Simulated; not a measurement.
# EuPd3Ga, a composed functional +U: a self-consistent calculation at fixed positions

Program: an electronic-structure code (development build), plane waves with its own PAW datasets. The cell is a known structure type with other elements put in, at an estimated volume. It was generated, and needn't be a real material.

## Input

Lengths are in Å, energies in eV and positions fractional. Keys for the starting density, mixing and convergence are left out.

```yaml
crystal:
  lattice:
    - [4.436403, 0.0, 0.0]
    - [0.0, 4.436403, 0.0]
    - [0.0, 0.0, 4.436403]
  atoms:
    - { symbol: Eu, position: [0.0, 0.0, 0.0] }
    - { symbol: Pd, position: [0.0, 0.5, 0.5] }
    - { symbol: Pd, position: [0.5, 0.0, 0.5] }
    - { symbol: Pd, position: [0.5, 0.5, 0.0] }
    - { symbol: Ga, position: [0.5, 0.5, 0.5] }
kpoints:
  mp_grid: { grid: [4, 4, 4], shift: [0.0, 0.0, 0.0] }
magnetization:
  spin_polarized: false
scf:
  occupations: { method: fermi_dirac }
hamiltonian:
  pseudopotentials: { kind: paw }
  xc: { exchange: r2scan, correlation: pbesol }
  hubbard:
    projectors: atomic
    sites: [{ species: Eu, l: f, u: 5.46, j: 0.85 }]
basis:
  ecutwfc: 500
```

## Result

- Free energy: -33563.6119 eV per cell, -6712.7224 eV per atom (its zero depends on the PAW datasets)
- Energy extrapolated to zero smearing: -33563.5712 eV per cell
- Valence electrons: 84
- k-points at the start of the run: 36 (the crystal's symmetry wasn't imposed)
- Spin: not polarised

Electrons near each atom are the smooth valence density's integral over a sphere (radii in Å: Eu 1.40, Pd 1.40, Ga 1.40). The spheres may overlap, only waves up to 11 Å⁻¹ are summed, and the values aren't ionic charges.

| Atom | Electrons |
|---|---|
| Eu 1 | 14.46 |
| Pd 2 | 17.60 |
| Pd 3 | 17.60 |
| Pd 4 | 17.60 |
| Ga 5 | 13.67 |

Eigenvalues of the Hubbard occupation matrices (for one spin):

- Eu 1 4f: 0.01 0.01 0.01 0.01 1.00 1.00 1.00

Long-wave Fourier components of the smooth valence density, as its integral over the cell times exp(-iG·r), in electrons:

| h k l | d, Å | Re | Im |
|---|---|---|---|
| 0 0 1 | 4.436 | -13.0 | 0.00 |
| 0 1 0 | 4.436 | -13.0 | 0.00 |
| 1 0 0 | 4.436 | -13.0 | 0.00 |
| 0 1 1 | 3.137 | 6.96 | 0.00 |
| 0 1 -1 | 3.137 | 6.96 | 0.00 |
| 1 0 1 | 3.137 | 6.96 | 0.00 |
| 1 0 -1 | 3.137 | 6.96 | 0.00 |
| 1 1 0 | 3.137 | 6.96 | 0.00 |
| 1 -1 0 | 3.137 | 6.95 | 0.00 |
| 1 1 1 | 2.561 | 30.1 | 0.00 |
| 1 1 -1 | 2.561 | 30.1 | 0.00 |
| 1 -1 1 | 2.561 | 30.1 | 0.00 |
| 1 -1 -1 | 2.561 | 30.1 | 0.00 |
| 0 0 2 | 2.218 | 40.0 | 0.00 |

This state isn't known to be the ground state.
